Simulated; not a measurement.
# SiCa3O4, PBE: a self-consistent calculation at fixed positions

Program: an electronic-structure code (development build), plane waves with its own PAW datasets. The cell is a known structure type with other elements put in, then strained and with its atoms displaced. It was generated, and needn't be a real material.

## Input

Lengths are in Å, energies in eV and positions fractional. Keys for the starting density, mixing and convergence are left out.

```yaml
crystal:
  lattice:
    - [-2.761549, 2.869451, 3.567526]
    - [2.808971, -2.849089, 3.588583]
    - [2.607821, 2.695361, -3.551682]
  atoms:
    - { symbol: Si, position: [0.026349, 0.015067, 0.032888] }
    - { symbol: Ca, position: [0.497479, 0.490391, 0.99945] }
    - { symbol: O, position: [0.331891, 0.338273, 0.37313] }
    - { symbol: O, position: [0.662284, 0.054648, 0.003338] }
    - { symbol: O, position: [0.963365, 0.945095, 0.621727] }
    - { symbol: O, position: [0.03478, 0.656682, 0.995619] }
    - { symbol: Ca, position: [0.752488, 0.253675, 0.498481] }
    - { symbol: Ca, position: [0.233475, 0.741119, 0.47644] }
kpoints:
  mp_grid: { grid: [4, 4, 5], shift: [0.0, 0.0, 0.0] }
magnetization:
  spin_polarized: false
scf:
  occupations: { method: tetrahedron }
  lower_state_search: "off"
hamiltonian:
  pseudopotentials: { kind: paw }
  xc: pbe
basis:
  ecutwfc: 420
```

## Result

- Free energy: -8361.7169 eV per cell, -1045.2146 eV per atom (its zero depends on the PAW datasets)
- Valence electrons: 58
- k-points at the start of the run: 42
- Spin: not polarised

Electrons near each atom are the smooth valence density's integral over a sphere (radii in Å: Si 1.40, Ca 1.40, O 0.95). The spheres may overlap, only waves up to 11 Å⁻¹ are summed, and the values aren't ionic charges.

| Atom | Electrons |
|---|---|
| Si 1 | 4.96 |
| Ca 2 | 8.50 |
| O 3 | 5.83 |
| O 4 | 5.71 |
| O 5 | 5.73 |
| O 6 | 5.78 |
| Ca 7 | 9.13 |
| Ca 8 | 9.19 |

Long-wave Fourier components of the smooth valence density, as its integral over the cell times exp(-iG·r), in electrons:

| h k l | d, Å | Re | Im |
|---|---|---|---|
| 1 0 0 | 4.403 | 0.57 | -0.46 |
| 0 1 -1 | 4.376 | -0.68 | -0.93 |
| 0 1 0 | 4.344 | -1.43 | -0.72 |
| 1 0 -1 | 4.287 | -0.59 | 0.11 |
| 1 -1 0 | 3.990 | -2.96 | -1.57 |
| 0 0 1 | 3.773 | -2.43 | -1.50 |
| 1 1 -1 | 3.578 | -10.5 | 0.60 |
| 1 -1 1 | 2.779 | 4.67 | 0.52 |
| 1 -1 -1 | 2.705 | 3.30 | -0.60 |
| 0 2 -1 | 2.671 | 15.6 | -14.3 |
| 2 0 -1 | 2.656 | 15.3 | -13.4 |
| 1 1 0 | 2.614 | 14.6 | 14.5 |
| 1 1 -2 | 2.578 | 14.6 | 12.7 |
| 1 -2 1 | 2.386 | -5.55 | 8.33 |

This state isn't known to be the ground state.
